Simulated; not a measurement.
# Y4C4I4, PBE: a self-consistent calculation at fixed positions

Program: an electronic-structure code (development build), plane waves with its own PAW datasets. The cell is strained, with displaced atoms. It was generated, and needn't be a real material.

## Input

Lengths are in Å, energies in eV and positions fractional. Keys for the starting density, mixing and convergence are left out.

```yaml
crystal:
  lattice:
    - [3.576799, 5.864302, -0.012249]
    - [3.503626, -1.909505, 0.000331]
    - [0.539626, 0.022039, -10.094211]
  atoms:
    - { symbol: "Y", position: [0.076285, 0.223086, 0.862009] }
    - { symbol: "Y", position: [0.570123, 0.71344, 0.866528] }
    - { symbol: "Y", position: [0.431574, 0.265581, 0.137508] }
    - { symbol: "Y", position: [0.919312, 0.784719, 0.129489] }
    - { symbol: C, position: [0.208866, 0.637186, 0.966053] }
    - { symbol: C, position: [0.716737, 0.138209, 0.969344] }
    - { symbol: C, position: [0.287191, 0.86667, 0.033108] }
    - { symbol: C, position: [0.788523, 0.372731, 0.031234] }
    - { symbol: I, position: [0.087764, 0.266962, 0.331963] }
    - { symbol: I, position: [0.588931, 0.760748, 0.331625] }
    - { symbol: I, position: [0.413708, 0.251182, 0.663621] }
    - { symbol: I, position: [0.910105, 0.750897, 0.667376] }
kpoints:
  mp_grid: { grid: [3, 5, 2], shift: [0.0, 0.5, 0.0] }
magnetization:
  spin_polarized: false
scf:
  occupations: { method: fermi_dirac }
  lower_state_search: "off"
hamiltonian:
  pseudopotentials: { kind: paw }
  xc: pbe
basis:
  ecutwfc: 420
```

## Result

- Free energy: -46459.9702 eV per cell, -3871.6642 eV per atom (its zero depends on the PAW datasets)
- Energy extrapolated to zero smearing: -46459.9233 eV per cell
- Valence electrons: 128
- k-points at the start of the run: 16
- Spin: not polarised

Electrons near each atom are the smooth valence density's integral over a sphere (radii in Å: Y 1.40, C 1.06, I 1.40). The spheres may overlap, only waves up to 11 Å⁻¹ are summed, and the values aren't ionic charges.

| Atom | Electrons |
|---|---|
| Y 1 | 9.02 |
| Y 2 | 8.99 |
| Y 3 | 9.03 |
| Y 4 | 9.07 |
| C 5 | 4.29 |
| C 6 | 4.36 |
| C 7 | 4.28 |
| C 8 | 4.39 |
| I 9 | 15.18 |
| I 10 | 15.20 |
| I 11 | 15.18 |
| I 12 | 15.19 |

Long-wave Fourier components of the smooth valence density, as its integral over the cell times exp(-iG·r), in electrons:

| h k l | d, Å | Re | Im |
|---|---|---|---|
| 0 0 1 | 10.094 | 9.66 | -0.08 |
| 1 0 0 | 6.858 | -0.37 | 0.73 |
| 1 0 1 | 5.751 | 0.67 | 0.99 |
| 1 0 -1 | 5.597 | -0.08 | -0.05 |
| 0 0 2 | 5.047 | -19.3 | -0.50 |
| 1 0 2 | 4.123 | 0.90 | 0.70 |
| 1 0 -2 | 4.009 | -0.67 | -0.41 |
| 0 1 0 | 3.982 | -0.19 | -0.09 |
| 0 1 1 | 3.761 | 0.21 | 0.06 |
| 0 1 -1 | 3.649 | 0.64 | 1.02 |
| 1 1 0 | 3.516 | -26.7 | 0.93 |
| 2 0 0 | 3.429 | 24.9 | 0.12 |
| 1 1 1 | 3.378 | -3.31 | 1.09 |
| 1 -1 0 | 3.375 | 26.7 | 0.61 |

This state isn't known to be the ground state.
